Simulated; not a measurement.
# RePb6MgSr2, r2SCAN: a self-consistent calculation at fixed positions

Program: an electronic-structure code (development build), plane waves with its own PAW datasets. The cell is a known structure type with other elements put in, at an estimated volume. It was generated, and needn't be a real material.

## Input

Lengths are in Å, energies in eV and positions fractional. Keys for the starting density, mixing and convergence are left out.

```yaml
crystal:
  lattice:
    - [0.0, 7.112883, 0.0]
    - [7.112883, 0.0, 0.0]
    - [3.556442, 3.556442, -5.05823]
  atoms:
    - { symbol: Re, position: [0.0, 0.0, 0.0] }
    - { symbol: Pb, position: [0.2466, 0.2466, 0.0] }
    - { symbol: Pb, position: [0.2466, 0.7534, 0.0] }
    - { symbol: Pb, position: [0.7534, 0.7534, 0.0] }
    - { symbol: Pb, position: [0.7534, 0.2466, 0.0] }
    - { symbol: Mg, position: [0.5, 0.5, 0.0] }
    - { symbol: Pb, position: [0.2471, 0.2471, 0.5058] }
    - { symbol: Pb, position: [0.7529, 0.7529, 0.4942] }
    - { symbol: Sr, position: [0.75, 0.25, 0.5] }
    - { symbol: Sr, position: [0.25, 0.75, 0.5] }
kpoints:
  mp_grid: { grid: [3, 3, 4], shift: [0.0, 0.0, 0.0] }
magnetization:
  spin_polarized: false
scf:
  occupations: { method: fermi_dirac }
  lower_state_search: "off"
hamiltonian:
  pseudopotentials: { kind: paw }
  xc: r2scan
basis:
  ecutwfc: 500
```

## Result

- Free energy: -91438.4731 eV per cell, -9143.8473 eV per atom (its zero depends on the PAW datasets)
- Energy extrapolated to zero smearing: -91438.4361 eV per cell
- Valence electrons: 129
- k-points at the start of the run: 14
- Spin: not polarised

Electrons near each atom are the smooth valence density's integral over a sphere (radii in Å: Re 1.40, Pb 1.40, Mg 1.40, Sr 1.40). The spheres may overlap, only waves up to 11 Å⁻¹ are summed, and the values aren't ionic charges.

| Atom | Electrons |
|---|---|
| Re 1 | 14.44 |
| Pb 2 | 12.33 |
| Pb 3 | 12.33 |
| Pb 4 | 12.33 |
| Pb 5 | 12.33 |
| Mg 6 | 9.68 |
| Pb 7 | 12.32 |
| Pb 8 | 12.32 |
| Sr 9 | 8.02 |
| Sr 10 | 8.02 |

Long-wave Fourier components of the smooth valence density, as its integral over the cell times exp(-iG·r), in electrons:

| h k l | d, Å | Re | Im |
|---|---|---|---|
| 0 1 1 | 5.819 | 5.20 | 0.00 |
| 1 0 0 | 5.819 | 5.20 | 0.00 |
| 1 0 1 | 5.819 | 5.20 | 0.00 |
| 0 1 0 | 5.819 | 5.20 | 0.00 |
| 0 0 1 | 5.058 | 28.4 | 0.00 |
| 1 1 1 | 5.030 | 28.4 | 0.00 |
| 1 -1 0 | 5.030 | 28.5 | 0.00 |
| 1 1 2 | 3.567 | 10.8 | 0.00 |
| 1 -1 -1 | 3.567 | 10.8 | 0.00 |
| 1 1 0 | 3.567 | 10.8 | 0.00 |
| 1 -1 1 | 3.567 | 10.8 | 0.00 |
| 0 2 1 | 3.556 | 10.8 | 0.00 |
| 2 0 1 | 3.556 | 10.8 | 0.00 |
| 0 1 2 | 3.047 | 1.23 | 0.00 |

This state isn't known to be the ground state.
